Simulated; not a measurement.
# NiCr2Se4, a composed functional: a self-consistent calculation at fixed positions

Program: an electronic-structure code (development build), plane waves with its own PAW datasets. The cell is a known structure type with other elements put in, at an estimated volume. It was generated, and needn't be a real material.

## Input

Lengths are in Å, energies in eV and positions fractional. Keys for the starting density, mixing and convergence are left out.

```yaml
crystal:
  lattice:
    - [0.0, 3.572819, 0.0]
    - [6.205423, 0.0, 0.0]
    - [-2.99608, 1.78641, -5.817908]
  atoms:
    - { symbol: Ni, position: [0.5, 0.5, 0.0] }
    - { symbol: Cr, position: [0.242, 0.7673, 0.516] }
    - { symbol: Cr, position: [0.758, 0.2327, 0.484] }
    - { symbol: Se, position: [0.87, 0.478, 0.26] }
    - { symbol: Se, position: [0.13, 0.522, 0.74] }
    - { symbol: Se, position: [0.381, 0.942, 0.238] }
    - { symbol: Se, position: [0.619, 0.058, 0.762] }
kpoints:
  mp_grid: { grid: [5, 3, 3], shift: [0.0, 0.0, 0.5] }
magnetization:
  spin_polarized: false
scf:
  occupations: { method: fermi_dirac }
  lower_state_search: "off"
hamiltonian:
  pseudopotentials: { kind: paw }
  xc: { exchange: { rpw86: 0.31, slater: 0.69 }, correlation: pbe }
basis:
  ecutwfc: 420
```

## Result

- Free energy: -34017.7362 eV per cell, -4859.6766 eV per atom (its zero depends on the PAW datasets)
- Energy extrapolated to zero smearing: -34017.5438 eV per cell
- Valence electrons: 110
- k-points at the start of the run: 23
- Spin: not polarised

Electrons near each atom are the smooth valence density's integral over a sphere (radii in Å: Ni 1.38, Cr 1.40, Se 1.40). The spheres may overlap, only waves up to 11 Å⁻¹ are summed, and the values aren't ionic charges.

| Atom | Electrons |
|---|---|
| Ni 1 | 17.68 |
| Cr 2 | 13.38 |
| Cr 3 | 13.38 |
| Se 4 | 15.06 |
| Se 5 | 15.06 |
| Se 6 | 15.03 |
| Se 7 | 15.03 |

Long-wave Fourier components of the smooth valence density, as its integral over the cell times exp(-iG·r), in electrons:

| h k l | d, Å | Re | Im |
|---|---|---|---|
| 0 0 1 | 5.818 | -7.67 | 0.00 |
| 0 1 0 | 5.517 | -15.2 | 0.00 |
| 0 1 -1 | 5.434 | -18.9 | 0.00 |
| 1 0 0 | 3.415 | -14.5 | 0.00 |
| 1 0 1 | 3.415 | -14.5 | 0.00 |
| 0 1 1 | 3.316 | -10.2 | 0.00 |
| 0 1 -2 | 3.262 | -16.1 | 0.00 |
| 0 2 -1 | 3.102 | 11.9 | 0.00 |
| 1 1 0 | 3.096 | 10.3 | 0.00 |
| 1 -1 1 | 3.096 | 10.3 | 0.00 |
| 0 0 2 | 2.909 | -10.8 | 0.00 |
| 0 2 0 | 2.758 | 30.8 | 0.00 |
| 1 1 1 | 2.744 | -39.0 | 0.00 |
| 1 -1 0 | 2.744 | -39.0 | 0.00 |

This state isn't known to be the ground state.
